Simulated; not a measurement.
# Pd2Cu2Se10K2, a composed functional: a self-consistent calculation at fixed positions

Program: an electronic-structure code (development build), plane waves with its own PAW datasets. The cell is a slab in vacuum. It was generated, and needn't be a real material.

## Input

Lengths are in Å, energies in eV and positions fractional. Keys for the starting density, mixing and convergence are left out.

```yaml
crystal:
  lattice:
    - [6.178545, 0.0, 0.0]
    - [-1.787963, -8.29761, 0.0]
    - [0.0, 0.0, 18.421561]
  atoms:
    - { symbol: Pd, position: [0.525789, 0.485336, 0.057459] }
    - { symbol: Pd, position: [0.548956, 0.502503, 0.251441] }
    - { symbol: Cu, position: [0.146648, 0.589681, 0.143924] }
    - { symbol: Cu, position: [0.934727, 0.390384, 0.332457] }
    - { symbol: Se, position: [0.721632, 0.637373, 0.132421] }
    - { symbol: Se, position: [0.320968, 0.369746, 0.333576] }
    - { symbol: Se, position: [0.749388, 0.903173, 0.160332] }
    - { symbol: Se, position: [0.339658, 0.129579, 0.346244] }
    - { symbol: Se, position: [0.115877, 0.68009, 0.344504] }
    - { symbol: Se, position: [0.931569, 0.364964, 0.147421] }
    - { symbol: Se, position: [0.310488, 0.719909, 0.058098] }
    - { symbol: Se, position: [0.709441, 0.280647, 0.251718] }
    - { symbol: Se, position: [0.718826, 0.265114, 0.055474] }
    - { symbol: Se, position: [0.348013, 0.713761, 0.238325] }
    - { symbol: K, position: [0.315598, 0.050439, 0.164667] }
    - { symbol: K, position: [0.73365, 0.879341, 0.33332] }
kpoints:
  mp_grid: { grid: [3, 2, 1], shift: [0.0, 0.0, 0.0] }
magnetization:
  spin_polarized: false
scf:
  occupations: { method: cold, width: 0.0139 }
  lower_state_search: "off"
hamiltonian:
  pseudopotentials: { kind: paw }
  xc: { exchange: { pbe: 0.46, rpbe: 0.54 }, correlation: pbesol }
basis:
  ecutwfc: 420
```

## Result

- Free energy: -85111.0455 eV per cell, -5319.4403 eV per atom (its zero depends on the PAW datasets)
- Energy extrapolated to zero smearing: -85111.0458 eV per cell
- Valence electrons: 252
- k-points at the start of the run: 4
- Spin: not polarised

Electrons near each atom are the smooth valence density's integral over a sphere (radii in Å: Pd 1.40, Cu 1.40, Se 1.40, K 1.40). The spheres may overlap, only waves up to 11 Å⁻¹ are summed, and the values aren't ionic charges.

| Atom | Electrons |
|---|---|
| Pd 1 | 17.58 |
| Pd 2 | 17.72 |
| Cu 3 | 19.37 |
| Cu 4 | 18.71 |
| Se 5 | 15.52 |
| Se 6 | 15.59 |
| Se 7 | 15.04 |
| Se 8 | 15.26 |
| Se 9 | 15.00 |
| Se 10 | 15.51 |
| Se 11 | 15.17 |
| Se 12 | 15.45 |
| Se 13 | 15.18 |
| Se 14 | 15.21 |
| K 15 | 7.85 |
| K 16 | 7.85 |

Long-wave Fourier components of the smooth valence density, as the integral over the cell of the density times exp(-iG·r), in electrons:

| h k l | d, Å | Re | Im |
|---|---|---|---|
| 0 0 1 | 18.422 | 52.3 | -190 |
| 0 0 2 | 9.211 | -64.1 | -36.9 |
| 0 1 0 | 8.298 | -73.9 | 0.18 |
| 0 1 1 | 7.566 | -24.6 | 69.9 |
| 0 1 -1 | 7.566 | -23.6 | -36.3 |
| 0 1 2 | 6.165 | 41.9 | 20.3 |
| 0 1 -2 | 6.165 | -15.3 | -14.3 |
| 0 0 3 | 6.141 | 24.0 | -24.3 |
| 1 0 0 | 6.040 | -20.7 | 3.55 |
| 1 0 1 | 5.739 | -15.8 | 32.7 |
| 1 0 -1 | 5.739 | -19.3 | 11.8 |
| 1 -1 0 | 5.461 | -35.3 | 4.15 |
| 1 -1 1 | 5.236 | -6.83 | 34.2 |
| 1 -1 -1 | 5.236 | -15.7 | -16.1 |

This state isn't known to be the ground state.
